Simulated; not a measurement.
# Mn4La4Sb8, PBE: a self-consistent calculation at fixed positions

Program: an electronic-structure code (development build), plane waves with its own PAW datasets. The cell is a slab in vacuum. It was generated, and needn't be a real material.

## Input

Lengths are in Å, energies in eV and positions fractional. Keys for the starting density, mixing and convergence are left out.

```yaml
crystal:
  lattice:
    - [10.592102, 0.0, 0.0]
    - [-0.005219, -4.282247, 0.0]
    - [0.0, 0.0, 17.222499]
  atoms:
    - { symbol: Mn, position: [0.999577, 0.244739, 0.185464], spin: 4.5 }
    - { symbol: Mn, position: [0.000631, 0.235315, 0.43359], spin: 4.5 }
    - { symbol: Mn, position: [0.997953, 0.754118, 0.063194], spin: -4.5 }
    - { symbol: Mn, position: [0.002445, 0.752397, 0.309147], spin: -4.5 }
    - { symbol: La, position: [0.76085, 0.245679, 0.064679], spin: 0.0 }
    - { symbol: La, position: [0.760659, 0.250838, 0.310916], spin: 0.0 }
    - { symbol: La, position: [0.23517, 0.760098, 0.186746], spin: 0.0 }
    - { symbol: La, position: [0.235898, 0.732607, 0.433137], spin: 0.0 }
    - { symbol: Sb, position: [0.327787, 0.244345, 0.060634], spin: 0.0 }
    - { symbol: Sb, position: [0.325127, 0.255306, 0.306797], spin: 0.0 }
    - { symbol: Sb, position: [0.679129, 0.753621, 0.18363], spin: 0.0 }
    - { symbol: Sb, position: [0.684662, 0.757939, 0.436009], spin: 0.0 }
    - { symbol: Sb, position: [0.501027, 0.252834, 0.184752], spin: 0.0 }
    - { symbol: Sb, position: [0.498098, 0.255454, 0.431928], spin: 0.0 }
    - { symbol: Sb, position: [0.504166, 0.754746, 0.061745], spin: 0.0 }
    - { symbol: Sb, position: [0.502138, 0.745855, 0.311768], spin: 0.0 }
kpoints:
  mp_grid: { grid: [2, 4, 1], shift: [0.5, 0.5, 0.0] }
magnetization:
  spin_polarized: true
scf:
  occupations: { method: fermi_dirac }
hamiltonian:
  pseudopotentials: { kind: paw }
  xc: pbe
basis:
  ecutwfc: 420
```

## Result

- Free energy: -92461.8249 eV per cell, -5778.8641 eV per atom (its zero depends on the PAW datasets)
- Energy extrapolated to zero smearing: -92461.5066 eV per cell
- Valence electrons: 224
- k-points at the start of the run: 4
- Spin: collinear

Electrons near each atom are the smooth valence density's integral over a sphere (radii in Å: Mn 1.40, La 1.40, Sb 1.40). The spheres may overlap, only waves up to 11 Å⁻¹ are summed, and the values aren't ionic charges. The spin moments are the program's own, from other spheres that don't overlap.

| Atom | Electrons | Spin moment, μB |
|---|---|---|
| Mn 1 | 13.89 | 4.01 |
| Mn 2 | 13.80 | 4.17 |
| Mn 3 | 13.80 | -4.17 |
| Mn 4 | 13.88 | -4.01 |
| La 5 | 8.27 | 0.07 |
| La 6 | 8.32 | 0.00 |
| La 7 | 8.32 | 0.01 |
| La 8 | 8.23 | -0.08 |
| Sb 9 | 13.19 | 0.02 |
| Sb 10 | 13.39 | -0.01 |
| Sb 11 | 13.39 | 0.00 |
| Sb 12 | 13.17 | -0.03 |
| Sb 13 | 13.36 | 0.01 |
| Sb 14 | 13.19 | -0.01 |
| Sb 15 | 13.23 | 0.01 |
| Sb 16 | 13.34 | -0.01 |

Long-wave Fourier components of the smooth valence density, as the integral over the cell of the density times exp(-iG·r), in electrons:

| h k l | d, Å | Re | Im |
|---|---|---|---|
| 0 0 1 | 17.223 | 2.24 | -145 |
| 1 0 0 | 10.592 | -20.9 | 1.14 |
| 1 0 1 | 9.022 | -0.72 | 10.1 |
| 1 0 -1 | 9.022 | -1.63 | -16.0 |
| 0 0 2 | 8.611 | -2.08 | -0.76 |
| 1 0 2 | 6.682 | 0.84 | 1.18 |
| 1 0 -2 | 6.682 | -1.54 | 0.93 |
| 0 0 3 | 5.741 | 1.35 | -51.5 |
| 2 0 0 | 5.296 | 41.0 | -0.07 |
| 2 0 1 | 5.062 | 1.06 | -15.8 |
| 2 0 -1 | 5.062 | 1.92 | 38.4 |
| 1 0 3 | 5.047 | 0.69 | -5.61 |
| 1 0 -3 | 5.047 | -3.87 | -14.7 |
| 2 0 2 | 4.511 | -0.36 | 0.32 |

This state isn't known to be the ground state.
